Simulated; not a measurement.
# ScB2Co3, a composed functional: a self-consistent calculation at fixed positions

Program: an electronic-structure code (development build), plane waves with its own PAW datasets. The cell is strained, with displaced atoms. It was generated, and needn't be a real material.

## Input

Lengths are in Å, energies in eV and positions fractional. Keys for the starting density, mixing and convergence are left out.

```yaml
crystal:
  lattice:
    - [4.776159, -0.038012, -0.179093]
    - [-2.420999, 4.185345, 0.116747]
    - [-0.11035, 0.019352, 2.957816]
  atoms:
    - { symbol: Sc, position: [0.003334, 0.991346, 0.889944] }
    - { symbol: B, position: [0.416454, 0.683293, 0.029337] }
    - { symbol: B, position: [0.675129, 0.410056, 0.964433] }
    - { symbol: Co, position: [0.47501, 0.984546, 0.530562], spin: 3.0 }
    - { symbol: Co, position: [0.539768, 0.572546, 0.526331], spin: -3.0 }
    - { symbol: Co, position: [0.959524, 0.457303, 0.489652], spin: 3.0 }
kpoints:
  mp_grid: { grid: [5, 4, 6], shift: [0, 0, 0] }
magnetization:
  spin_polarized: true
scf:
  occupations: { method: fermi_dirac, width: 0.0135 }
hamiltonian:
  pseudopotentials: { kind: paw }
  xc:
    exchange: pbe
    correlation: pbe
    exx: { coeff: 0.402, omega: 0.21 }
basis:
  ecutwfc: 420
```

## Result

- Free energy: -17816.1506 eV per cell, -2969.3584 eV per atom (its zero depends on the PAW datasets)
- Energy extrapolated to zero smearing: -17816.1505 eV per cell
- Valence electrons: 68
- k-points at the start of the run: 62
- Spin: collinear
- Total spin moment of the cell: about 0.7 μB

Electrons near each atom are the smooth valence density's integral over a sphere (radii in Å: Sc 1.40, B 1.15, Co 1.39). The spheres may overlap, only waves up to 11 Å⁻¹ are summed, and the values aren't ionic charges. The spin moments are the program's own, from other spheres that don't overlap.

| Atom | Electrons | Spin moment, μB |
|---|---|---|
| Sc 1 | 9.87 | -0.22 |
| B 2 | 3.69 | -0.03 |
| B 3 | 3.53 | -0.07 |
| Co 4 | 17.61 | 1.44 |
| Co 5 | 18.60 | -1.12 |
| Co 6 | 17.49 | 1.46 |

Long-wave Fourier components of the smooth valence density, as its integral over the cell times exp(-iG·r), in electrons:

| h k l | d, Å | Re | Im |
|---|---|---|---|
| 0 1 0 | 4.166 | -7.08 | 5.19 |
| 1 -1 0 | 4.164 | -7.20 | 1.70 |
| 1 0 0 | 4.110 | -8.96 | 5.60 |
| 0 0 1 | 2.951 | -29.8 | 7.73 |
| 1 -1 -1 | 2.493 | 14.8 | -5.89 |
| 1 0 -1 | 2.466 | 13.8 | -2.30 |
| 0 1 1 | 2.422 | 11.4 | 1.88 |
| 1 -2 0 | 2.415 | -2.86 | -9.70 |
| 0 1 -1 | 2.394 | 13.5 | -6.66 |
| 1 1 0 | 2.384 | -5.45 | -16.3 |
| 2 -1 0 | 2.383 | -4.78 | -0.76 |
| 1 0 1 | 2.334 | 12.9 | -4.84 |
| 1 -1 1 | 2.331 | 14.9 | 1.55 |
| 0 2 0 | 2.083 | 28.3 | -0.27 |

This state isn't known to be the ground state.
